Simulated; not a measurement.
# ZrSi, a composed functional: a self-consistent calculation at fixed positions

Program: an electronic-structure code (development build), plane waves with its own PAW datasets. The cell is a known structure type with other elements put in, at an estimated volume. It was generated, and needn't be a real material.

## Input

Lengths are in Å, energies in eV and positions fractional. Keys for the starting density, mixing and convergence are left out.

```yaml
crystal:
  lattice:
    - [0.0, 2.580728, 2.580728]
    - [2.580728, 0.0, 2.580728]
    - [2.580728, 2.580728, 0.0]
  atoms:
    - { symbol: Zr, position: [0.0, 0.0, 0.0] }
    - { symbol: Si, position: [0.5, 0.5, 0.5] }
kpoints:
  mp_grid: { grid: [6, 6, 6], shift: [0.0, 0.0, 0.0] }
magnetization:
  spin_polarized: false
scf:
  occupations: { method: fermi_dirac, width: 0.084 }
  lower_state_search: "off"
hamiltonian:
  pseudopotentials: { kind: paw }
  xc: { exchange: r2scan, correlation: pbe }
basis:
  ecutwfc: 500
```

## Result

- Free energy: -4834.8775 eV per cell, -2417.4388 eV per atom (its zero depends on the PAW datasets)
- Energy extrapolated to zero smearing: -4834.8721 eV per cell
- Valence electrons: 16
- k-points at the start of the run: 16
- Spin: not polarised

Electrons near each atom are the smooth valence density's integral over a sphere (radii in Å: Zr 1.40, Si 1.40). The spheres may overlap, only waves up to 11 Å⁻¹ are summed, and the values aren't ionic charges.

| Atom | Electrons |
|---|---|
| Zr 1 | 10.31 |
| Si 2 | 3.89 |

Long-wave Fourier components of the smooth valence density, as its integral over the cell times exp(-iG·r), in electrons:

| h k l | d, Å | Re | Im |
|---|---|---|---|
| 1 1 1 | 2.980 | 4.75 | 0.00 |
| 0 0 1 | 2.980 | 4.75 | 0.00 |
| 0 1 0 | 2.980 | 4.75 | 0.00 |
| 1 0 0 | 2.980 | 4.75 | 0.00 |
| 0 1 1 | 2.581 | 5.49 | 0.00 |
| 1 0 1 | 2.581 | 5.49 | 0.00 |
| 1 1 0 | 2.581 | 5.49 | 0.00 |
| 1 2 1 | 1.825 | 2.45 | 0.00 |
| 2 1 1 | 1.825 | 2.45 | 0.00 |
| 0 1 -1 | 1.825 | 2.45 | 0.00 |
| 1 0 -1 | 1.825 | 2.45 | 0.00 |
| 1 1 2 | 1.825 | 2.45 | 0.00 |
| 1 -1 0 | 1.825 | 2.45 | 0.00 |
| 0 1 2 | 1.556 | 1.89 | 0.00 |

This state isn't known to be the ground state.
